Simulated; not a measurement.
# GdNaS2, a composed functional: a self-consistent calculation at fixed positions

Program: an electronic-structure code (development build), plane waves with its own PAW datasets. The cell is a known structure type with other elements put in, at an estimated volume. It was generated, and needn't be a real material.

## Input

Lengths are in Å, energies in eV and positions fractional. Keys for the starting density, mixing and convergence are left out.

```yaml
crystal:
  lattice:
    - [4.019569, 0.0, 0.0]
    - [-2.009785, 3.481052, 0.0]
    - [-2.009785, 1.160351, 6.721269]
  atoms:
    - { symbol: Gd, position: [0.5, 0.5, 0.5], spin: 7.0 }
    - { symbol: Na, position: [0.0, 0.0, 0.0], spin: 0.0 }
    - { symbol: S, position: [0.2426, 0.7574, 0.7278], spin: 0.0 }
    - { symbol: S, position: [0.7574, 0.2426, 0.2722], spin: 0.0 }
kpoints:
  mp_grid: { grid: [3, 3, 2], shift: [0, 0, 0] }
magnetization:
  spin_polarized: true
scf:
  occupations: { method: fermi_dirac }
hamiltonian:
  pseudopotentials: { kind: paw }
  xc:
    exchange: pbe
    correlation: pbe
    exx: { coeff: 0.412, omega: 0.166 }
basis:
  ecutwfc: 420
```

## Result

The hybrid ran on the mesh above. Its free energy and density were then corrected to a 5×5×3 mesh, by adding the change that a PBE run showed between the two meshes.

- Free energy: -12637.6295 eV per cell, -3159.4074 eV per atom (its zero depends on the PAW datasets)
- Valence electrons: 39
- k-points at the start of the run: 8
- Spin: collinear
- Total spin moment of the cell: about 7.0 μB

Electrons near each atom are the smooth valence density's integral over a sphere (radii in Å: Gd 1.40, Na 1.40, S 1.32). The spheres may overlap, only waves up to 11 Å⁻¹ are summed, and the values aren't ionic charges. The spin moments are the program's own, from other spheres that don't overlap.

| Atom | Electrons | Spin moment, μB |
|---|---|---|
| Gd 1 | 15.57 | 7.00 |
| Na 2 | 8.22 | 0.00 |
| S 3 | 5.43 | -0.03 |
| S 4 | 5.43 | -0.03 |

Long-wave Fourier components of the smooth valence density, as its integral over the cell times exp(-iG·r), in electrons:

| h k l | d, Å | Re | Im |
|---|---|---|---|
| 0 0 1 | 6.721 | -8.82 | 0.00 |
| 0 1 0 | 3.430 | -4.13 | 0.00 |
| 1 -1 -1 | 3.430 | -4.13 | 0.00 |
| 1 0 0 | 3.430 | -4.13 | 0.00 |
| 0 0 2 | 3.361 | 12.1 | 0.00 |
| 0 1 1 | 3.290 | 11.8 | 0.00 |
| 1 0 -1 | 3.290 | 11.8 | 0.00 |
| 1 -1 0 | 3.290 | 11.8 | 0.00 |
| 0 1 -1 | 2.864 | 21.3 | 0.00 |
| 1 0 1 | 2.864 | 21.3 | 0.00 |
| 1 -1 -2 | 2.864 | 21.3 | 0.00 |
| 0 1 2 | 2.635 | -1.89 | 0.00 |
| 1 0 -2 | 2.635 | -1.89 | 0.00 |
| 1 -1 1 | 2.635 | -1.89 | 0.00 |

This state isn't known to be the ground state.
